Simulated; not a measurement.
# Zn4Li, PBE: a self-consistent calculation at fixed positions

Program: an electronic-structure code (development build), plane waves with its own PAW datasets. The cell is a crystal's, with a point defect. It was generated, and needn't be a real material.

## Input

Lengths are in Å, energies in eV and positions fractional. Keys for the starting density, mixing and convergence are left out.

```yaml
crystal:
  lattice:
    - [-1.992271, 3.333183, 3.506254]
    - [4.160019, 0.131981, -0.022641]
    - [2.204957, 3.372205, -3.415103]
  atoms:
    - { symbol: Zn, position: [0.264879, 0.172679, 0.924607] }
    - { symbol: Zn, position: [0.617646, 0.176545, 0.287616] }
    - { symbol: Zn, position: [0.744752, 0.775883, 0.11027] }
    - { symbol: Zn, position: [0.410482, 0.861458, 0.750553] }
    - { symbol: Li, position: [0.796956, 0.494012, 0.769909] }
kpoints:
  mp_grid: { grid: [4, 5, 4], shift: [0.0, 0.5, 0.0] }
magnetization:
  spin_polarized: false
scf:
  occupations: { method: fermi_dirac }
  lower_state_search: "off"
hamiltonian:
  pseudopotentials: { kind: paw }
  xc: pbe
basis:
  ecutwfc: 420
```

## Result

- Free energy: -13479.0741 eV per cell, -2695.8148 eV per atom (its zero depends on the PAW datasets)
- Energy extrapolated to zero smearing: -13479.0333 eV per cell
- Valence electrons: 51
- k-points at the start of the run: 42
- Spin: not polarised

Electrons near each atom are the smooth valence density's integral over a sphere (radii in Å: Zn 1.40, Li 1.40). The spheres may overlap, only waves up to 11 Å⁻¹ are summed, and the values aren't ionic charges.

| Atom | Electrons |
|---|---|
| Zn 1 | 11.34 |
| Zn 2 | 11.50 |
| Zn 3 | 11.50 |
| Zn 4 | 11.44 |
| Li 5 | 2.72 |

Long-wave Fourier components of the smooth valence density, as its integral over the cell times exp(-iG·r), in electrons:

| h k l | d, Å | Re | Im |
|---|---|---|---|
| 1 0 0 | 4.871 | -16.9 | 3.71 |
| 0 0 1 | 4.738 | 14.9 | 0.71 |
| 0 1 1 | 3.634 | -1.69 | 2.74 |
| 1 -1 -1 | 3.577 | 16.3 | 0.74 |
| 0 1 0 | 3.539 | 13.6 | -0.39 |
| 1 0 -1 | 3.448 | -18.1 | -1.41 |
| 1 -1 0 | 3.433 | -1.26 | -5.55 |
| 1 0 1 | 3.347 | 19.0 | -2.98 |
| 1 1 1 | 2.519 | 5.54 | -5.63 |
| 1 1 0 | 2.507 | -13.8 | -3.71 |
| 1 -1 -2 | 2.496 | 12.5 | 5.01 |
| 0 1 2 | 2.495 | 11.7 | 0.60 |
| 2 -1 -1 | 2.463 | -10.6 | 0.26 |
| 2 0 0 | 2.435 | -12.1 | 1.00 |

This state isn't known to be the ground state.
